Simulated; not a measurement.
# Cs2PdC2, r2SCAN: a self-consistent calculation at fixed positions

Program: an electronic-structure code (development build), plane waves with its own PAW datasets. The cell is strained, with displaced atoms. It was generated, and needn't be a real material.

## Input

Lengths are in Å, energies in eV and positions fractional. Keys for the starting density, mixing and convergence are left out.

```yaml
crystal:
  lattice:
    - [2.735468, 4.856664, 0.173945]
    - [-3.112255, 5.074202, 0.181732]
    - [-0.007335, 0.193446, 5.239619]
  atoms:
    - { symbol: Cs, position: [0.335708, 0.303359, 0.263638] }
    - { symbol: Cs, position: [0.675526, 0.664605, 0.727686] }
    - { symbol: Pd, position: [0.015769, 0.988713, 0.014782] }
    - { symbol: C, position: [0.979242, 0.01585, 0.37478] }
    - { symbol: C, position: [0.988775, 0.987373, 0.603938] }
kpoints:
  mp_grid: { grid: [4, 4, 4], shift: [0.0, 0.0, 0.0] }
magnetization:
  spin_polarized: false
scf:
  occupations: { method: gaussian, width: 0.1997 }
  lower_state_search: "off"
hamiltonian:
  pseudopotentials: { kind: paw }
  xc: r2scan
basis:
  ecutwfc: 500
```

## Result

- Free energy: -18860.6972 eV per cell, -3772.1394 eV per atom (its zero depends on the PAW datasets)
- Energy extrapolated to zero smearing: -18860.6972 eV per cell
- Valence electrons: 44
- k-points at the start of the run: 36
- Spin: not polarised

Electrons near each atom are the smooth valence density's integral over a sphere (radii in Å: Cs 1.40, Pd 1.40, C 1.06). The spheres may overlap, only waves up to 11 Å⁻¹ are summed, and the values aren't ionic charges.

| Atom | Electrons |
|---|---|
| Cs 1 | 6.69 |
| Cs 2 | 6.68 |
| Pd 3 | 17.58 |
| C 4 | 4.52 |
| C 5 | 4.35 |

Long-wave Fourier components of the smooth valence density, as its integral over the cell times exp(-iG·r), in electrons:

| h k l | d, Å | Re | Im |
|---|---|---|---|
| 0 0 1 | 5.229 | 8.98 | -1.84 |
| 0 1 0 | 5.199 | 17.5 | 0.53 |
| 1 1 0 | 4.945 | 15.4 | -0.26 |
| 1 0 0 | 4.869 | 16.5 | -0.64 |
| 0 1 1 | 3.757 | 1.55 | -1.50 |
| 1 1 1 | 3.731 | 16.4 | -1.67 |
| 1 0 1 | 3.631 | 2.18 | -3.18 |
| 0 1 -1 | 3.621 | 17.0 | 3.03 |
| 1 0 -1 | 3.500 | 16.1 | -0.68 |
| 1 1 -1 | 3.470 | 3.33 | 0.52 |
| 1 2 0 | 2.967 | 21.6 | 1.80 |
| 1 -1 0 | 2.918 | 21.1 | -2.18 |
| 2 1 0 | 2.782 | 19.9 | -0.42 |
| 1 2 1 | 2.655 | 7.39 | -0.98 |

This state isn't known to be the ground state.
